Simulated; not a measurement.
# SrYCo2O5, r2SCAN: a self-consistent calculation at fixed positions

Program: an electronic-structure code (development build), plane waves with its own PAW datasets. The cell is a known structure type with other elements put in, at an estimated volume. It was generated, and needn't be a real material.

## Input

Lengths are in Å, energies in eV and positions fractional. Keys for the starting density, mixing and convergence are left out.

```yaml
crystal:
  lattice:
    - [3.822181, 0.0, 0.0]
    - [0.0, 3.822181, 0.0]
    - [0.0, 0.0, 7.367346]
  atoms:
    - { symbol: Sr, position: [0.0, 0.0, 0.0] }
    - { symbol: "Y", position: [0.0, 0.0, 0.5] }
    - { symbol: Co, position: [0.5, 0.5, 0.2593] }
    - { symbol: Co, position: [0.5, 0.5, 0.7407] }
    - { symbol: O, position: [0.5, 0.5, 0.0] }
    - { symbol: O, position: [0.0, 0.5, 0.3122] }
    - { symbol: O, position: [0.5, 0.0, 0.3122] }
    - { symbol: O, position: [0.0, 0.5, 0.6878] }
    - { symbol: O, position: [0.5, 0.0, 0.6878] }
kpoints:
  mp_grid: { grid: [5, 5, 3], shift: [0.5, 0.5, 0.5] }
magnetization:
  spin_polarized: false
scf:
  occupations: { method: fermi_dirac, width: 0.0564 }
  lower_state_search: "off"
hamiltonian:
  pseudopotentials: { kind: paw }
  xc: r2scan
basis:
  ecutwfc: 500
```

## Result

- Free energy: -20528.0322 eV per cell, -2280.8925 eV per atom (its zero depends on the PAW datasets)
- Energy extrapolated to zero smearing: -20528.0122 eV per cell
- Valence electrons: 85
- k-points at the start of the run: 12
- Spin: not polarised

Electrons near each atom are the smooth valence density's integral over a sphere (radii in Å: Sr 1.40, Y 1.40, Co 1.39, O 0.95). The spheres may overlap, only waves up to 11 Å⁻¹ are summed, and the values aren't ionic charges.

| Atom | Electrons |
|---|---|
| Sr 1 | 8.00 |
| Y 2 | 9.01 |
| Co 3 | 17.32 |
| Co 4 | 17.32 |
| O 5 | 5.71 |
| O 6 | 5.74 |
| O 7 | 5.74 |
| O 8 | 5.74 |
| O 9 | 5.74 |

Long-wave Fourier components of the smooth valence density, as its integral over the cell times exp(-iG·r), in electrons:

| h k l | d, Å | Re | Im |
|---|---|---|---|
| 0 0 1 | 7.367 | -5.81 | 0.00 |
| 0 1 0 | 3.822 | -20.1 | 0.00 |
| 1 0 0 | 3.822 | -20.1 | 0.00 |
| 0 0 2 | 3.684 | -24.2 | 0.00 |
| 0 1 1 | 3.393 | -4.10 | 0.00 |
| 0 1 -1 | 3.393 | -4.10 | 0.00 |
| 1 0 1 | 3.393 | -4.10 | 0.00 |
| 1 0 -1 | 3.393 | -4.10 | 0.00 |
| 1 1 0 | 2.703 | 19.6 | 0.00 |
| 1 -1 0 | 2.703 | 19.6 | 0.00 |
| 0 1 2 | 2.652 | 27.6 | 0.00 |
| 0 1 -2 | 2.652 | 27.6 | 0.00 |
| 1 0 2 | 2.652 | 27.6 | 0.00 |
| 1 0 -2 | 2.652 | 27.6 | 0.00 |

This state isn't known to be the ground state.
